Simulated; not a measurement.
# Cl4FeBe, HSE06: a self-consistent calculation at fixed positions

Program: an electronic-structure code (development build), plane waves with its own PAW datasets. The cell is a crystal's, with a point defect. It was generated, and needn't be a real material.

## Input

Lengths are in Å, energies in eV and positions fractional. Keys for the starting density, mixing and convergence are left out.

```yaml
crystal:
  lattice:
    - [0.079789, 0.040484, 5.355062]
    - [5.211255, 0.070423, 0.080675]
    - [2.631072, 5.152437, -2.599216]
  atoms:
    - { symbol: Cl, position: [0.144318, 0.123732, 0.259349] }
    - { symbol: Cl, position: [0.892536, 0.919443, 0.768512] }
    - { symbol: Cl, position: [0.367197, 0.309913, 0.775073] }
    - { symbol: Cl, position: [0.611008, 0.670617, 0.255366] }
    - { symbol: Fe, position: [0.239551, 0.003546, 0.011298], spin: 4.0 }
    - { symbol: Be, position: [0.747395, 0.988542, 0.013061] }
kpoints:
  mp_grid: { grid: [4, 4, 4], shift: [0, 0, 0] }
magnetization:
  spin_polarized: true
scf:
  occupations: { method: fermi_dirac }
hamiltonian:
  pseudopotentials: { kind: paw }
  xc: hse06
basis:
  ecutwfc: 420
```

## Result

- Free energy: -8898.4748 eV per cell, -1483.0791 eV per atom (its zero depends on the PAW datasets)
- Energy extrapolated to zero smearing: -8898.4748 eV per cell
- Valence electrons: 46
- k-points at the start of the run: 36
- Spin: collinear
- Total spin moment of the cell: about 4.0 μB

Electrons near each atom are the smooth valence density's integral over a sphere (radii in Å: Cl 1.28, Fe 1.40, Be 1.31). The spheres may overlap, only waves up to 11 Å⁻¹ are summed, and the values aren't ionic charges. The spin moments are the program's own, from other spheres that don't overlap.

| Atom | Electrons | Spin moment, μB |
|---|---|---|
| Cl 1 | 6.31 | 0.08 |
| Cl 2 | 6.38 | 0.07 |
| Cl 3 | 6.44 | 0.07 |
| Cl 4 | 6.38 | 0.07 |
| Fe 5 | 16.41 | 3.15 |
| Be 6 | 1.91 | 0.00 |

Long-wave Fourier components of the smooth valence density, as its integral over the cell times exp(-iG·r), in electrons:

| h k l | d, Å | Re | Im |
|---|---|---|---|
| 0 0 1 | 5.136 | 16.0 | -1.19 |
| 1 0 0 | 4.775 | 0.64 | -14.0 |
| 1 0 -1 | 4.719 | 1.80 | -13.9 |
| 0 1 1 | 4.694 | 17.8 | -0.27 |
| 0 1 0 | 4.597 | 18.4 | -1.66 |
| 1 1 0 | 3.790 | -1.25 | -12.6 |
| 1 -1 -1 | 3.678 | 0.88 | -11.7 |
| 1 1 1 | 3.093 | -14.3 | -8.90 |
| 1 1 -1 | 3.008 | 14.5 | -10.6 |
| 1 -1 -2 | 3.002 | -10.9 | -13.3 |
| 1 -1 0 | 2.978 | 14.4 | -10.7 |
| 1 0 1 | 2.903 | -0.25 | -9.99 |
| 0 1 2 | 2.896 | 9.57 | -0.52 |
| 1 0 -2 | 2.866 | 1.90 | -9.75 |

This state isn't known to be the ground state.
